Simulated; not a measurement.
# AlB2Fe2, PBE: a self-consistent calculation at fixed positions

Program: an electronic-structure code (development build), plane waves with its own PAW datasets. The cell matches entry 1530233 of the Crystallography Open Database, at 1.050 times its volume per atom.

## Input

Lengths are in Å, energies in eV and positions fractional. Keys for the starting density, mixing and convergence are left out.

```yaml
crystal:
  lattice:
    - [2.970561, 0.0, 0.0]
    - [1.48528, -5.612866, 0.0]
    - [0.0, 0.0, -2.92178]
  atoms:
    - { symbol: Al, position: [0.0, 0.0, 0.0] }
    - { symbol: B, position: [0.22, 0.56, 0.0] }
    - { symbol: B, position: [0.78, 0.44, 0.0] }
    - { symbol: Fe, position: [0.352, 0.296, 0.5] }
    - { symbol: Fe, position: [0.648, 0.704, 0.5] }
kpoints:
  mp_grid: { grid: [6, 3, 6], shift: [0.5, 0.5, 0.5] }
magnetization:
  spin_polarized: false
scf:
  occupations: { method: gaussian, width: 0.1494 }
  lower_state_search: "off"
hamiltonian:
  pseudopotentials: { kind: paw }
  xc: pbe
basis:
  ecutwfc: 420
```

## Result

- Free energy: -9811.5301 eV per cell, -1962.3060 eV per atom (its zero depends on the PAW datasets)
- Energy extrapolated to zero smearing: -9811.4993 eV per cell
- Valence electrons: 41
- k-points at the start of the run: 27
- Spin: not polarised

Electrons near each atom are the smooth valence density's integral over a sphere (radii in Å: Al 1.40, B 1.15, Fe 1.40). The spheres may overlap, only waves up to 11 Å⁻¹ are summed, and the values aren't ionic charges.

| Atom | Electrons |
|---|---|
| Al 1 | 2.32 |
| B 2 | 3.57 |
| B 3 | 3.57 |
| Fe 4 | 16.29 |
| Fe 5 | 16.29 |

Long-wave Fourier components of the smooth valence density, as its integral over the cell times exp(-iG·r), in electrons:

| h k l | d, Å | Re | Im |
|---|---|---|---|
| 0 1 0 | 5.613 | -10.8 | 0.00 |
| 0 0 1 | 2.922 | -19.5 | 0.00 |
| 1 0 0 | 2.872 | -12.5 | 0.00 |
| 1 1 0 | 2.872 | -12.5 | 0.00 |
| 0 2 0 | 2.806 | -16.2 | 0.00 |
| 0 1 1 | 2.592 | 4.11 | 0.00 |
| 0 1 -1 | 2.592 | 4.11 | 0.00 |
| 1 2 0 | 2.327 | 17.2 | 0.00 |
| 1 -1 0 | 2.327 | 17.2 | 0.00 |
| 1 0 1 | 2.048 | 10.3 | 0.00 |
| 1 0 -1 | 2.048 | 10.3 | 0.00 |
| 1 1 1 | 2.048 | 10.3 | 0.00 |
| 1 1 -1 | 2.048 | 10.3 | 0.00 |
| 0 2 1 | 2.024 | 14.9 | 0.00 |

This state isn't known to be the ground state.
